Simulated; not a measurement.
# Bi2Cd2Br2Se4, PBE: a self-consistent calculation at fixed positions

Program: an electronic-structure code (development build), plane waves with its own PAW datasets. The cell is a known structure type with other elements put in, then strained and with its atoms displaced. It was generated, and needn't be a real material.

## Input

Lengths are in Å, energies in eV and positions fractional. Keys for the starting density, mixing and convergence are left out.

```yaml
crystal:
  lattice:
    - [-0.095132, 4.16875, -0.066237]
    - [6.672493, -2.239361, 0.186059]
    - [-0.076376, 0.157485, -10.090774]
  atoms:
    - { symbol: Bi, position: [0.314786, 0.623304, 0.301268] }
    - { symbol: Bi, position: [0.764185, 0.388624, 0.67124] }
    - { symbol: Cd, position: [0.039596, 0.983474, 0.485408] }
    - { symbol: Cd, position: [0.996825, 0.005149, 0.0122] }
    - { symbol: Br, position: [0.365581, 0.71667, 0.937202] }
    - { symbol: Br, position: [0.643707, 0.295163, 0.056387] }
    - { symbol: Se, position: [0.969635, 0.892233, 0.267284] }
    - { symbol: Se, position: [0.052668, 0.174269, 0.759623] }
    - { symbol: Se, position: [0.426823, 0.733423, 0.561003] }
    - { symbol: Se, position: [0.639498, 0.290633, 0.448326] }
kpoints:
  mp_grid: { grid: [5, 3, 2], shift: [0.5, 0.0, 0.5] }
magnetization:
  spin_polarized: false
scf:
  occupations: { method: methfessel_paxton, width: 0.0346 }
  lower_state_search: "off"
hamiltonian:
  pseudopotentials: { kind: paw }
  xc: pbe
basis:
  ecutwfc: 420
```

## Result

- Free energy: -68747.3409 eV per cell, -6874.7341 eV per atom (its zero depends on the PAW datasets)
- Energy extrapolated to zero smearing: -68747.3409 eV per cell
- Valence electrons: 148
- k-points at the start of the run: 15
- Spin: not polarised

Electrons near each atom are the smooth valence density's integral over a sphere (radii in Å: Bi 1.40, Cd 1.40, Br 1.40, Se 1.40). The spheres may overlap, only waves up to 11 Å⁻¹ are summed, and the values aren't ionic charges.

| Atom | Electrons |
|---|---|
| Bi 1 | 12.66 |
| Bi 2 | 12.98 |
| Cd 3 | 18.89 |
| Cd 4 | 18.54 |
| Br 5 | 6.01 |
| Br 6 | 6.02 |
| Se 7 | 15.25 |
| Se 8 | 15.12 |
| Se 9 | 15.00 |
| Se 10 | 15.21 |

Long-wave Fourier components of the smooth valence density, as its integral over the cell times exp(-iG·r), in electrons:

| h k l | d, Å | Re | Im |
|---|---|---|---|
| 0 0 1 | 10.083 | -28.5 | -2.93 |
| 0 1 0 | 6.618 | 27.2 | -1.38 |
| 0 1 -1 | 5.609 | -14.1 | 3.56 |
| 0 1 1 | 5.459 | 31.0 | -9.77 |
| 0 0 2 | 5.041 | 19.5 | 1.50 |
| 0 1 -2 | 4.069 | 20.3 | -2.89 |
| 1 -1 0 | 4.025 | 23.1 | 2.05 |
| 0 1 2 | 3.954 | 20.4 | 6.16 |
| 1 0 0 | 3.921 | 27.0 | -0.12 |
| 1 -1 1 | 3.788 | 0.82 | -0.25 |
| 1 -1 -1 | 3.690 | 21.0 | 12.7 |
| 1 0 1 | 3.679 | 10.2 | -2.27 |
| 1 0 -1 | 3.630 | 16.7 | -1.57 |
| 0 0 3 | 3.361 | 9.27 | -2.39 |

This state isn't known to be the ground state.
